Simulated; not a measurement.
# Cr2Sb2I2N2Ca4, r2SCAN: a self-consistent calculation at fixed positions

Program: an electronic-structure code (development build), plane waves with its own PAW datasets. The cell is a stack of two films. It was generated, and needn't be a real material.

## Input

Lengths are in Å, energies in eV and positions fractional. Keys for the starting density, mixing and convergence are left out.

```yaml
crystal:
  lattice:
    - [3.968578, -0.047425, 0.040098]
    - [1.943215, 3.339656, 0.004055]
    - [0.269829, -0.124277, 26.661885]
  atoms:
    - { symbol: Cr, position: [0.884242, 0.595009, 0.138228] }
    - { symbol: Cr, position: [0.886714, 0.598281, 0.029067] }
    - { symbol: Sb, position: [0.226326, 0.920751, 0.189954] }
    - { symbol: Sb, position: [0.558899, 0.261861, 0.081494] }
    - { symbol: I, position: [0.958469, 0.425235, 0.54806] }
    - { symbol: I, position: [0.291025, 0.748645, 0.926399] }
    - { symbol: "N", position: [0.640379, 0.077658, 0.741045] }
    - { symbol: "N", position: [0.631808, 0.054336, 0.360916] }
    - { symbol: Ca, position: [0.970672, 0.417608, 0.801946] }
    - { symbol: Ca, position: [0.293846, 0.764269, 0.42652] }
    - { symbol: Ca, position: [0.975797, 0.398304, 0.296816] }
    - { symbol: Ca, position: [0.289931, 0.747014, 0.676448] }
kpoints:
  mp_grid: { grid: [5, 5, 1], shift: [0.0, 0.0, 0.0] }
magnetization:
  spin_polarized: false
scf:
  occupations: { method: fermi_dirac }
  lower_state_search: "off"
hamiltonian:
  pseudopotentials: { kind: paw }
  xc: r2scan
basis:
  ecutwfc: 500
```

## Result

- Free energy: -42875.6739 eV per cell, -3572.9728 eV per atom (its zero depends on the PAW datasets)
- Energy extrapolated to zero smearing: -42875.4513 eV per cell
- Valence electrons: 142
- k-points at the start of the run: 13
- Spin: not polarised

Electrons near each atom are the smooth valence density's integral over a sphere (radii in Å: Cr 1.40, Sb 1.40, I 1.40, N 1.02, Ca 1.40). The spheres may overlap, only waves up to 11 Å⁻¹ are summed, and the values aren't ionic charges.

| Atom | Electrons |
|---|---|
| Cr 1 | 13.35 |
| Cr 2 | 12.98 |
| Sb 3 | 13.21 |
| Sb 4 | 13.31 |
| I 5 | 15.08 |
| I 6 | 15.06 |
| N 7 | 4.47 |
| N 8 | 4.45 |
| Ca 9 | 8.27 |
| Ca 10 | 8.25 |
| Ca 11 | 8.28 |
| Ca 12 | 8.25 |

Long-wave Fourier components of the smooth valence density, as its integral over the cell times exp(-iG·r), in electrons:

| h k l | d, Å | Re | Im |
|---|---|---|---|
| 0 0 1 | 26.657 | 23.7 | -16.2 |
| 0 0 2 | 13.329 | 9.63 | -21.4 |
| 0 0 3 | 8.886 | -7.34 | -10.7 |
| 0 0 4 | 6.664 | -5.53 | -2.85 |
| 0 0 5 | 5.331 | -6.39 | 20.8 |
| 0 0 6 | 4.443 | -7.31 | -10.1 |
| 0 0 7 | 3.808 | -2.88 | 1.47 |
| 1 0 0 | 3.453 | 19.4 | -4.76 |
| 1 0 1 | 3.434 | 0.90 | 0.55 |
| 1 0 -1 | 3.415 | -8.51 | 7.26 |
| 1 1 0 | 3.381 | -7.01 | -16.0 |
| 0 1 0 | 3.362 | -21.3 | 14.9 |
| 1 0 2 | 3.361 | 12.1 | -2.51 |
| 1 1 1 | 3.360 | -1.80 | 14.9 |

This state isn't known to be the ground state.
